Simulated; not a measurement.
# Na2PtS2, r2SCAN: a self-consistent calculation at fixed positions

Program: an electronic-structure code (development build), plane waves with its own PAW datasets. The cell is a known structure type with other elements put in, then strained and with its atoms displaced. It was generated, and needn't be a real material.

## Input

Lengths are in Å, energies in eV and positions fractional. Keys for the starting density, mixing and convergence are left out.

```yaml
crystal:
  lattice:
    - [-0.05479, 0.028972, 3.276592]
    - [4.138088, -3.285218, 1.538225]
    - [4.012924, 3.047058, -1.68123]
  atoms:
    - { symbol: Na, position: [0.490337, 0.697109, 0.658531] }
    - { symbol: Na, position: [0.485735, 0.350484, 0.311539] }
    - { symbol: Pt, position: [0.007792, 0.008417, 0.010912] }
    - { symbol: S, position: [0.730037, 0.774346, 0.239276] }
    - { symbol: S, position: [0.303983, 0.197149, 0.799077] }
kpoints:
  mp_grid: { grid: [6, 4, 4], shift: [0.5, 0.0, 0.0] }
magnetization:
  spin_polarized: false
scf:
  occupations: { method: fermi_dirac }
  lower_state_search: "off"
hamiltonian:
  pseudopotentials: { kind: paw }
  xc: r2scan
basis:
  ecutwfc: 500
```

## Result

- Free energy: -17328.4921 eV per cell, -3465.6984 eV per atom (its zero depends on the PAW datasets)
- Energy extrapolated to zero smearing: -17328.4920 eV per cell
- Valence electrons: 48
- k-points at the start of the run: 48
- Spin: not polarised

Electrons near each atom are the smooth valence density's integral over a sphere (radii in Å: Na 1.40, Pt 1.40, S 1.32). The spheres may overlap, only waves up to 11 Å⁻¹ are summed, and the values aren't ionic charges.

| Atom | Electrons |
|---|---|
| Na 1 | 8.38 |
| Na 2 | 8.35 |
| Pt 3 | 18.05 |
| S 4 | 5.90 |
| S 5 | 6.22 |

Long-wave Fourier components of the smooth valence density, as the integral over the cell of the density times exp(-iG·r), in electrons:

| h k l | d, Å | Re | Im |
|---|---|---|---|
| 0 1 0 | 5.152 | 9.94 | 0.50 |
| 0 0 1 | 4.875 | 9.11 | -1.89 |
| 0 1 1 | 4.069 | 12.6 | -1.41 |
| 0 1 -1 | 3.176 | 19.3 | -4.27 |
| 1 0 -1 | 3.074 | 11.8 | 0.03 |
| 1 1 0 | 3.003 | 11.4 | -1.48 |
| 1 0 0 | 2.930 | -3.49 | -1.40 |
| 1 1 -1 | 2.892 | -3.17 | 1.76 |
| 0 2 0 | 2.576 | -0.96 | 0.49 |
| 0 2 1 | 2.548 | 21.9 | -3.99 |
| 0 1 2 | 2.445 | 20.8 | -1.19 |
| 1 -1 -1 | 2.444 | 14.5 | 1.59 |
| 0 0 2 | 2.437 | -1.22 | -1.71 |
| 1 0 -2 | 2.361 | 14.6 | -0.07 |

This state isn't known to be the ground state.
